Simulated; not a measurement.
# H4Sc2, PBE: a self-consistent calculation at fixed positions

Program: an electronic-structure code (development build), plane waves with its own PAW datasets. The cell is disordered. It was generated, and needn't be a real material.

## Input

Lengths are in Å, energies in eV and positions fractional. Keys for the starting density, mixing and convergence are left out.

```yaml
crystal:
  lattice:
    - [3.621976, -0.528473, 0.309928]
    - [-0.405088, 3.855193, -1.050635]
    - [0.451344, 0.444028, 3.757772]
  atoms:
    - { symbol: H, position: [0.536792, 0.48418, 0.746193] }
    - { symbol: H, position: [0.781782, 0.593017, 0.47753] }
    - { symbol: H, position: [0.865283, 0.415581, 0.637995] }
    - { symbol: H, position: [0.002822, 0.127243, 0.346285] }
    - { symbol: Sc, position: [0.326339, 0.602861, 0.269675] }
    - { symbol: Sc, position: [0.945667, 0.007518, 0.835849] }
kpoints:
  mp_grid: { grid: [5, 5, 5], shift: [0.0, 0.5, 0.5] }
magnetization:
  spin_polarized: false
scf:
  occupations: { method: fermi_dirac }
  lower_state_search: "off"
hamiltonian:
  pseudopotentials: { kind: paw }
  xc: pbe
basis:
  ecutwfc: 420
```

## Result

- Free energy: -4334.0482 eV per cell, -722.3414 eV per atom (its zero depends on the PAW datasets)
- Energy extrapolated to zero smearing: -4334.0026 eV per cell
- Valence electrons: 26
- k-points at the start of the run: 63
- Spin: not polarised

Electrons near each atom are the smooth valence density's integral over a sphere (radii in Å: H 0.66, Sc 1.40). The spheres may overlap, only waves up to 11 Å⁻¹ are summed, and the values aren't ionic charges.

| Atom | Electrons |
|---|---|
| H 1 | 0.66 |
| H 2 | 0.73 |
| H 3 | 0.67 |
| H 4 | 0.70 |
| Sc 5 | 9.80 |
| Sc 6 | 9.77 |

Long-wave Fourier components of the smooth valence density, as its integral over the cell times exp(-iG·r), in electrons:

| h k l | d, Å | Re | Im |
|---|---|---|---|
| 0 1 0 | 3.852 | -0.04 | 3.60 |
| 0 0 1 | 3.721 | 1.18 | -0.38 |
| 1 0 0 | 3.508 | 4.12 | -2.58 |
| 1 -1 0 | 2.968 | 5.50 | 8.05 |
| 0 1 -1 | 2.847 | 0.53 | -9.14 |
| 1 0 1 | 2.767 | -4.92 | 7.32 |
| 1 -1 1 | 2.611 | 6.80 | 5.82 |
| 0 1 1 | 2.533 | 7.24 | 7.22 |
| 1 0 -1 | 2.381 | 8.23 | -5.00 |
| 1 1 0 | 2.332 | 9.58 | 2.24 |
| 1 -1 -1 | 2.109 | -1.17 | -3.37 |
| 1 1 1 | 2.002 | 2.59 | 0.93 |
| 1 1 -1 | 1.951 | 1.08 | 1.22 |
| 0 2 0 | 1.926 | 5.68 | -4.66 |

This state isn't known to be the ground state.
